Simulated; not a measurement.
# Tm4Te4, a composed functional: a self-consistent calculation at fixed positions

Program: an electronic-structure code (development build), plane waves with its own PAW datasets. The cell is strained, with displaced atoms. It was generated, and needn't be a real material.

## Input

Lengths are in Å, energies in eV and positions fractional. Keys for the starting density, mixing and convergence are left out.

```yaml
crystal:
  lattice:
    - [-2.767604, 2.778065, 5.976818]
    - [3.101391, -2.838156, 6.173757]
    - [3.209461, 3.083074, 0.068424]
  atoms:
    - { symbol: Tm, position: [0.955249, 0.978673, 0.980755] }
    - { symbol: Tm, position: [0.01922, 0.472257, 0.47754] }
    - { symbol: Tm, position: [0.517227, 0.936312, 0.536594] }
    - { symbol: Tm, position: [0.523571, 0.503371, 0.003752] }
    - { symbol: Te, position: [0.297014, 0.268372, 0.000847] }
    - { symbol: Te, position: [0.244939, 0.741282, 0.500886] }
    - { symbol: Te, position: [0.763035, 0.216397, 0.537777] }
    - { symbol: Te, position: [0.770868, 0.758636, 0.017475] }
kpoints:
  mp_grid: { grid: [3, 3, 4], shift: [0.0, 0.5, 0.5] }
magnetization:
  spin_polarized: false
scf:
  occupations: { method: fermi_dirac, width: 0.014 }
  lower_state_search: "off"
hamiltonian:
  pseudopotentials: { kind: paw }
  xc: { exchange: b88, correlation: pbe }
basis:
  ecutwfc: 420
```

## Result

- Free energy: -79791.5388 eV per cell, -9973.9423 eV per atom (its zero depends on the PAW datasets)
- Energy extrapolated to zero smearing: -79791.5073 eV per cell
- Valence electrons: 156
- k-points at the start of the run: 18
- Spin: not polarised

Electrons near each atom are the smooth valence density's integral over a sphere (radii in Å: Tm 1.40, Te 1.40). The spheres may overlap, only waves up to 11 Å⁻¹ are summed, and the values aren't ionic charges.

| Atom | Electrons |
|---|---|
| Tm 1 | 21.24 |
| Tm 2 | 20.95 |
| Tm 3 | 21.01 |
| Tm 4 | 20.99 |
| Te 5 | 14.30 |
| Te 6 | 14.34 |
| Te 7 | 14.41 |
| Te 8 | 14.53 |

Long-wave Fourier components of the smooth valence density, as the integral over the cell of the density times exp(-iG·r), in electrons:

| h k l | d, Å | Re | Im |
|---|---|---|---|
| 0 1 0 | 6.891 | -0.17 | 8.14 |
| 1 0 0 | 6.603 | -1.28 | 9.04 |
| 1 1 0 | 6.068 | 0.10 | 8.92 |
| 0 0 1 | 4.445 | 0.85 | 5.05 |
| 1 -1 0 | 4.055 | 3.12 | 15.3 |
| 0 1 1 | 3.827 | 0.18 | 7.77 |
| 1 0 -1 | 3.717 | -1.20 | 12.3 |
| 1 2 0 | 3.689 | 6.41 | 4.60 |
| 1 0 1 | 3.658 | -6.53 | 4.41 |
| 0 1 -1 | 3.650 | -2.58 | -10.6 |
| 1 1 1 | 3.638 | 24.1 | 18.1 |
| 2 1 0 | 3.555 | 0.98 | 18.9 |
| 1 1 -1 | 3.536 | 24.1 | 9.81 |
| 0 2 0 | 3.446 | 20.3 | 20.0 |

This state isn't known to be the ground state. Spin polarisation was switched off, and a magnetic state may lie much lower.
